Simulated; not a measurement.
# O6Sc2Pt2, r2SCAN: a self-consistent calculation at fixed positions

Program: an electronic-structure code (development build), plane waves with its own PAW datasets. The cell is a known structure type with other elements put in, then strained and with its atoms displaced. It was generated, and needn't be a real material.

## Input

Lengths are in Å, energies in eV and positions fractional. Keys for the starting density, mixing and convergence are left out.

```yaml
crystal:
  lattice:
    - [3.114161, -0.032193, -0.024067]
    - [1.608166, -4.902512, -0.002445]
    - [0.056607, 0.014213, -7.237966]
  atoms:
    - { symbol: O, position: [0.930927, 0.196751, 0.729303] }
    - { symbol: O, position: [0.08973, 0.866311, 0.23682] }
    - { symbol: Sc, position: [0.216131, 0.489956, 0.7471] }
    - { symbol: Sc, position: [0.741948, 0.491251, 0.254952] }
    - { symbol: O, position: [0.634603, 0.741876, 0.951854] }
    - { symbol: O, position: [0.336349, 0.251519, 0.458482] }
    - { symbol: O, position: [0.350374, 0.244076, 0.05414] }
    - { symbol: O, position: [0.679863, 0.753047, 0.54209] }
    - { symbol: Pt, position: [0.974253, 0.984018, 0.00016] }
    - { symbol: Pt, position: [0.971645, 0.011229, 0.503535] }
kpoints:
  mp_grid: { grid: [6, 4, 3], shift: [0.5, 0.0, 0.0] }
magnetization:
  spin_polarized: false
scf:
  occupations: { method: fermi_dirac }
  lower_state_search: "off"
hamiltonian:
  pseudopotentials: { kind: paw }
  xc: r2scan
basis:
  ecutwfc: 500
```

## Result

- Free energy: -32765.6830 eV per cell, -3276.5683 eV per atom (its zero depends on the PAW datasets)
- Energy extrapolated to zero smearing: -32765.5814 eV per cell
- Valence electrons: 94
- k-points at the start of the run: 36
- Spin: not polarised

Electrons near each atom are the smooth valence density's integral over a sphere (radii in Å: O 0.95, Sc 1.40, Pt 1.40). The spheres may overlap, only waves up to 11 Å⁻¹ are summed, and the values aren't ionic charges.

| Atom | Electrons |
|---|---|
| O 1 | 5.85 |
| O 2 | 5.85 |
| Sc 3 | 9.65 |
| Sc 4 | 9.36 |
| O 5 | 5.78 |
| O 6 | 5.80 |
| O 7 | 5.72 |
| O 8 | 5.79 |
| Pt 9 | 17.81 |
| Pt 10 | 17.97 |

Long-wave Fourier components of the smooth valence density, as its integral over the cell times exp(-iG·r), in electrons:

| h k l | d, Å | Re | Im |
|---|---|---|---|
| 0 0 1 | 7.237 | -0.95 | 0.14 |
| 0 1 0 | 4.886 | 17.4 | -1.65 |
| 0 1 -1 | 4.057 | -2.55 | 4.87 |
| 0 1 1 | 4.042 | 3.12 | 1.69 |
| 0 0 2 | 3.619 | 17.2 | -2.77 |
| 1 1 0 | 2.985 | 12.4 | 1.59 |
| 1 0 0 | 2.949 | 19.9 | 3.11 |
| 0 1 -2 | 2.914 | 30.0 | 3.74 |
| 0 1 2 | 2.902 | 27.1 | 0.25 |
| 1 1 1 | 2.772 | -3.78 | -1.94 |
| 1 0 1 | 2.746 | 1.98 | 1.06 |
| 1 1 -1 | 2.746 | 5.17 | 3.91 |
| 1 0 -1 | 2.716 | -4.64 | -3.11 |
| 0 2 0 | 2.443 | 8.56 | 2.74 |

This state isn't known to be the ground state.
